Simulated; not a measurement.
# AsHo, r2SCAN: a self-consistent calculation at fixed positions

Program: an electronic-structure code (development build), plane waves with its own PAW datasets. The cell is a known structure type with other elements put in, at an estimated volume. It was generated, and needn't be a real material.

## Input

Lengths are in Å, energies in eV and positions fractional. Keys for the starting density, mixing and convergence are left out.

```yaml
crystal:
  lattice:
    - [0.0, 2.954825, 2.954825]
    - [2.954825, 0.0, 2.954825]
    - [2.954825, 2.954825, 0.0]
  atoms:
    - { symbol: As, position: [0.5, 0.5, 0.5] }
    - { symbol: Ho, position: [0.0, 0.0, 0.0] }
kpoints:
  mp_grid: { grid: [5, 5, 5], shift: [0.0, 0.0, 0.0] }
magnetization:
  spin_polarized: false
scf:
  occupations: { method: fermi_dirac, width: 0.0149 }
  lower_state_search: standard
hamiltonian:
  pseudopotentials: { kind: paw }
  xc: r2scan
basis:
  ecutwfc: 500
```

## Result

- Free energy: -16195.3704 eV per cell, -8097.6852 eV per atom (its zero depends on the PAW datasets)
- Energy extrapolated to zero smearing: -16195.3537 eV per cell
- Valence electrons: 36
- k-points at the start of the run: 63 (the crystal's symmetry wasn't imposed)
- Spin: not polarised

Electrons near each atom are the smooth valence density's integral over a sphere (radii in Å: As 1.40, Ho 1.40). The spheres may overlap, only waves up to 11 Å⁻¹ are summed, and the values aren't ionic charges.

| Atom | Electrons |
|---|---|
| As 1 | 14.22 |
| Ho 2 | 18.80 |

Long-wave Fourier components of the smooth valence density, as its integral over the cell times exp(-iG·r), in electrons:

| h k l | d, Å | Re | Im |
|---|---|---|---|
| 0 0 1 | 3.412 | 3.64 | 0.00 |
| 0 1 0 | 3.412 | 3.64 | 0.00 |
| 1 0 0 | 3.412 | 3.64 | 0.00 |
| 1 1 1 | 3.412 | 3.64 | 0.00 |
| 0 1 1 | 2.955 | 23.4 | 0.00 |
| 1 0 1 | 2.955 | 23.4 | 0.00 |
| 1 1 0 | 2.955 | 23.4 | 0.00 |
| 0 1 -1 | 2.089 | 17.3 | 0.00 |
| 1 0 -1 | 2.089 | 17.3 | 0.00 |
| 1 1 2 | 2.089 | 17.3 | 0.00 |
| 1 2 1 | 2.089 | 17.3 | 0.00 |
| 1 -1 0 | 2.089 | 17.3 | 0.00 |
| 2 1 1 | 2.089 | 17.3 | 0.00 |
| 0 1 2 | 1.782 | 1.83 | 0.00 |

This state isn't known to be the ground state.
